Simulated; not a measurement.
# SiCs2F6, PBE: a self-consistent calculation at fixed positions

Program: an electronic-structure code (development build), plane waves with its own PAW datasets. The cell matches entry 1010285 of the Crystallography Open Database, at 1.039 times its volume per atom.

## Input

Lengths are in Å, energies in eV and positions fractional. Keys for the starting density, mixing and convergence are left out.

```yaml
crystal:
  lattice:
    - [0.0, 4.501575, 4.501575]
    - [4.501575, 0.0, 4.501575]
    - [4.501575, 4.501575, 0.0]
  atoms:
    - { symbol: Si, position: [0.0, 0.0, 0.0] }
    - { symbol: Cs, position: [0.25, 0.25, 0.25] }
    - { symbol: Cs, position: [0.75, 0.75, 0.75] }
    - { symbol: F, position: [0.79, 0.21, 0.21] }
    - { symbol: F, position: [0.21, 0.79, 0.21] }
    - { symbol: F, position: [0.21, 0.79, 0.79] }
    - { symbol: F, position: [0.79, 0.21, 0.79] }
    - { symbol: F, position: [0.21, 0.21, 0.79] }
    - { symbol: F, position: [0.79, 0.79, 0.21] }
kpoints:
  mp_grid: { grid: [4, 4, 4], shift: [0.0, 0.0, 0.0] }
magnetization:
  spin_polarized: false
scf:
  occupations: { method: methfessel_paxton, width: 0.0164 }
  lower_state_search: "off"
hamiltonian:
  pseudopotentials: { kind: paw }
  xc: pbe
basis:
  ecutwfc: 420
```

## Result

- Free energy: -16837.6632 eV per cell, -1870.8515 eV per atom (its zero depends on the PAW datasets)
- Energy extrapolated to zero smearing: -16837.6632 eV per cell
- Valence electrons: 64
- k-points at the start of the run: 8
- Spin: not polarised

Electrons near each atom are the smooth valence density's integral over a sphere (radii in Å: Si 1.40, Cs 1.40, F 0.96). The spheres may overlap, only waves up to 11 Å⁻¹ are summed, and the values aren't ionic charges.

| Atom | Electrons |
|---|---|
| Si 1 | 4.42 |
| Cs 2 | 6.70 |
| Cs 3 | 6.70 |
| F 4 | 6.68 |
| F 5 | 6.68 |
| F 6 | 6.68 |
| F 7 | 6.68 |
| F 8 | 6.68 |
| F 9 | 6.68 |

Long-wave Fourier components of the smooth valence density, as its integral over the cell times exp(-iG·r), in electrons:

| h k l | d, Å | Re | Im |
|---|---|---|---|
| 0 0 1 | 5.198 | 11.9 | 0.00 |
| 0 1 0 | 5.198 | 11.9 | 0.00 |
| 1 0 0 | 5.198 | 11.9 | 0.00 |
| 1 1 1 | 5.198 | 11.9 | 0.00 |
| 0 1 1 | 4.502 | 5.53 | 0.00 |
| 1 0 1 | 4.502 | 5.53 | 0.00 |
| 1 1 0 | 4.502 | 5.53 | 0.00 |
| 0 1 -1 | 3.183 | -0.85 | 0.00 |
| 1 0 -1 | 3.183 | -0.85 | 0.00 |
| 1 1 2 | 3.183 | -0.85 | 0.00 |
| 1 2 1 | 3.183 | -0.85 | 0.00 |
| 1 -1 0 | 3.183 | -0.85 | 0.00 |
| 2 1 1 | 3.183 | -0.85 | 0.00 |
| 0 1 2 | 2.715 | -1.42 | 0.00 |

This state isn't known to be the ground state.
